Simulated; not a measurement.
# Rb2Br6W, r2SCAN: a self-consistent calculation at fixed positions

Program: an electronic-structure code (development build), plane waves with its own PAW datasets. The cell is disordered. It was generated, and needn't be a real material.

## Input

Lengths are in Å, energies in eV and positions fractional. Keys for the starting density, mixing and convergence are left out.

```yaml
crystal:
  lattice:
    - [6.284513, 0.212519, -1.176224]
    - [-1.900093, 6.987104, -0.246667]
    - [0.195138, -0.353959, 7.302855]
  atoms:
    - { symbol: Rb, position: [0.002168, 0.4032, 0.265693] }
    - { symbol: Rb, position: [0.319858, 0.967881, 0.225981] }
    - { symbol: Br, position: [0.652266, 0.76717, 0.553144] }
    - { symbol: Br, position: [0.534669, 0.570545, 0.175947] }
    - { symbol: Br, position: [0.248877, 0.768343, 0.677476] }
    - { symbol: Br, position: [0.887267, 0.608415, 0.847051] }
    - { symbol: Br, position: [0.035017, 0.070267, 0.589912] }
    - { symbol: Br, position: [0.735084, 0.938119, 0.961307] }
    - { symbol: W, position: [0.494506, 0.256615, 0.837313] }
kpoints:
  mp_grid: { grid: [3, 3, 3], shift: [0.0, 0.0, 0.5] }
magnetization:
  spin_polarized: false
scf:
  occupations: { method: fermi_dirac, width: 0.026 }
  lower_state_search: "off"
hamiltonian:
  pseudopotentials: { kind: paw }
  xc: r2scan
basis:
  ecutwfc: 500
```

## Result

- Free energy: -33708.2456 eV per cell, -3745.3606 eV per atom (its zero depends on the PAW datasets)
- Energy extrapolated to zero smearing: -33708.2360 eV per cell
- Valence electrons: 74
- k-points at the start of the run: 14
- Spin: not polarised

Electrons near each atom are the smooth valence density's integral over a sphere (radii in Å: Rb 1.40, Br 1.40, W 1.40). The spheres may overlap, only waves up to 11 Å⁻¹ are summed, and the values aren't ionic charges.

| Atom | Electrons |
|---|---|
| Rb 1 | 7.44 |
| Rb 2 | 7.44 |
| Br 3 | 6.01 |
| Br 4 | 5.99 |
| Br 5 | 5.99 |
| Br 6 | 5.99 |
| Br 7 | 5.99 |
| Br 8 | 6.00 |
| W 9 | 11.67 |

Long-wave Fourier components of the smooth valence density, as its integral over the cell times exp(-iG·r), in electrons:

| h k l | d, Å | Re | Im |
|---|---|---|---|
| 0 0 1 | 7.162 | 5.33 | 7.11 |
| 0 1 0 | 7.011 | 2.87 | 3.15 |
| 1 0 0 | 6.136 | -6.97 | 1.46 |
| 0 1 -1 | 5.363 | -3.78 | -9.65 |
| 1 -1 0 | 5.279 | 1.09 | -7.06 |
| 1 0 -1 | 5.149 | -4.01 | 9.10 |
| 0 1 1 | 4.719 | -2.49 | -1.67 |
| 1 -1 -1 | 4.381 | -11.6 | -11.3 |
| 1 0 1 | 4.287 | -12.0 | 1.70 |
| 1 1 0 | 4.155 | -4.86 | -3.54 |
| 1 -1 1 | 4.129 | 7.34 | -3.44 |
| 1 1 -1 | 3.952 | 13.0 | 7.83 |
| 0 0 2 | 3.581 | -11.3 | 0.54 |
| 0 2 0 | 3.506 | -0.99 | 2.25 |

This state isn't known to be the ground state.
